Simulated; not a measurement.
# O12Sr4Re2Dy2, r2SCAN: a self-consistent calculation at fixed positions

Program: an electronic-structure code (development build), plane waves with its own PAW datasets. The cell is disordered. It was generated, and needn't be a real material.

## Input

Lengths are in Å, energies in eV and positions fractional. Keys for the starting density, mixing and convergence are left out.

```yaml
crystal:
  lattice:
    - [6.234689, 0.668484, -0.002673]
    - [-0.097338, 6.738791, -0.3074]
    - [-2.359103, -0.040432, 7.532806]
  atoms:
    - { symbol: O, position: [0.120133, 0.606139, 0.326861], spin: 0.0 }
    - { symbol: O, position: [0.585137, 0.112339, 0.938481], spin: 0.0 }
    - { symbol: O, position: [0.399634, 0.239316, 0.759926], spin: 0.0 }
    - { symbol: O, position: [0.742719, 0.263495, 0.79546], spin: 0.0 }
    - { symbol: O, position: [0.846113, 0.785033, 0.528651], spin: 0.0 }
    - { symbol: O, position: [0.139606, 0.006652, 0.073659], spin: 0.0 }
    - { symbol: O, position: [0.950228, 0.071995, 0.871379], spin: 0.0 }
    - { symbol: O, position: [0.201185, 0.280424, 0.985839], spin: 0.0 }
    - { symbol: O, position: [0.735195, 0.579544, 0.403296], spin: 0.0 }
    - { symbol: O, position: [0.768574, 0.506865, 0.882161], spin: 0.0 }
    - { symbol: O, position: [0.136807, 0.767392, 0.605775], spin: 0.0 }
    - { symbol: O, position: [0.564226, 0.795751, 0.409252], spin: 0.0 }
    - { symbol: Sr, position: [0.823078, 0.807671, 0.091373], spin: 0.0 }
    - { symbol: Sr, position: [0.469379, 0.530339, 0.584184], spin: 0.0 }
    - { symbol: Sr, position: [0.922784, 0.310087, 0.164596], spin: 0.0 }
    - { symbol: Sr, position: [0.375321, 0.597105, 0.128229], spin: 0.0 }
    - { symbol: Re, position: [0.636504, 0.948149, 0.689767], spin: 2.0 }
    - { symbol: Re, position: [0.19767, 0.079628, 0.497507], spin: 2.0 }
    - { symbol: Dy, position: [0.502275, 0.128608, 0.265225], spin: 5.0 }
    - { symbol: Dy, position: [0.018385, 0.432982, 0.686046], spin: 5.0 }
kpoints:
  mp_grid: { grid: [3, 3, 3], shift: [0.5, 0.0, 0.5] }
magnetization:
  spin_polarized: true
scf:
  occupations: { method: fermi_dirac }
hamiltonian:
  pseudopotentials: { kind: paw }
  xc: r2scan
basis:
  ecutwfc: 500
```

## Result

- Free energy: -64018.7836 eV per cell, -3200.9392 eV per atom (its zero depends on the PAW datasets)
- Energy extrapolated to zero smearing: -64018.6493 eV per cell
- Valence electrons: 182
- k-points at the start of the run: 14
- Spin: collinear
- Total spin moment of the cell: about 12.1 μB

Electrons near each atom are the smooth valence density's integral over a sphere (radii in Å: O 0.95, Sr 1.40, Re 1.40, Dy 1.40). The spheres may overlap, only waves up to 11 Å⁻¹ are summed, and the values aren't ionic charges. The spin moments are the program's own, from other spheres that don't overlap.

| Atom | Electrons | Spin moment, μB |
|---|---|---|
| O 1 | 5.57 | 0.06 |
| O 2 | 5.53 | -0.25 |
| O 3 | 5.49 | -0.15 |
| O 4 | 5.50 | -0.31 |
| O 5 | 5.48 | -0.09 |
| O 6 | 5.51 | -0.30 |
| O 7 | 5.44 | -0.14 |
| O 8 | 5.53 | -0.31 |
| O 9 | 5.56 | -0.41 |
| O 10 | 5.57 | -0.19 |
| O 11 | 5.49 | 0.13 |
| O 12 | 5.61 | -0.23 |
| Sr 13 | 8.11 | 0.00 |
| Sr 14 | 8.17 | 0.02 |
| Sr 15 | 8.16 | 0.03 |
| Sr 16 | 8.09 | 0.00 |
| Re 17 | 13.25 | 1.16 |
| Re 18 | 13.22 | 1.87 |
| Dy 19 | 17.77 | 4.55 |
| Dy 20 | 17.64 | 4.78 |

Long-wave Fourier components of the smooth valence density, as its integral over the cell times exp(-iG·r), in electrons:

| h k l | d, Å | Re | Im |
|---|---|---|---|
| 0 0 1 | 7.534 | -13.2 | 9.51 |
| 0 1 0 | 6.717 | 7.21 | -16.2 |
| 1 0 0 | 5.965 | 0.06 | 5.99 |
| 1 0 -1 | 5.541 | 14.3 | -6.95 |
| 0 1 -1 | 5.058 | -4.76 | -9.90 |
| 0 1 1 | 4.970 | 10.8 | -25.7 |
| 1 1 0 | 4.655 | -31.3 | 1.95 |
| 1 1 -1 | 4.476 | 10.6 | 9.37 |
| 1 -1 0 | 4.287 | -8.05 | -1.60 |
| 1 0 1 | 4.121 | -6.02 | 21.3 |
| 1 -1 -1 | 4.097 | 12.8 | 8.95 |
| 0 0 2 | 3.767 | -9.75 | -15.0 |
| 1 0 -2 | 3.720 | 23.6 | 0.46 |
| 1 1 1 | 3.590 | 13.5 | 2.28 |

A later search on this cell and these settings reached a state 1.4 meV per atom lower, so the state above isn't the ground state. An open f shell has many self-consistent states, and a run often ends in a higher one.
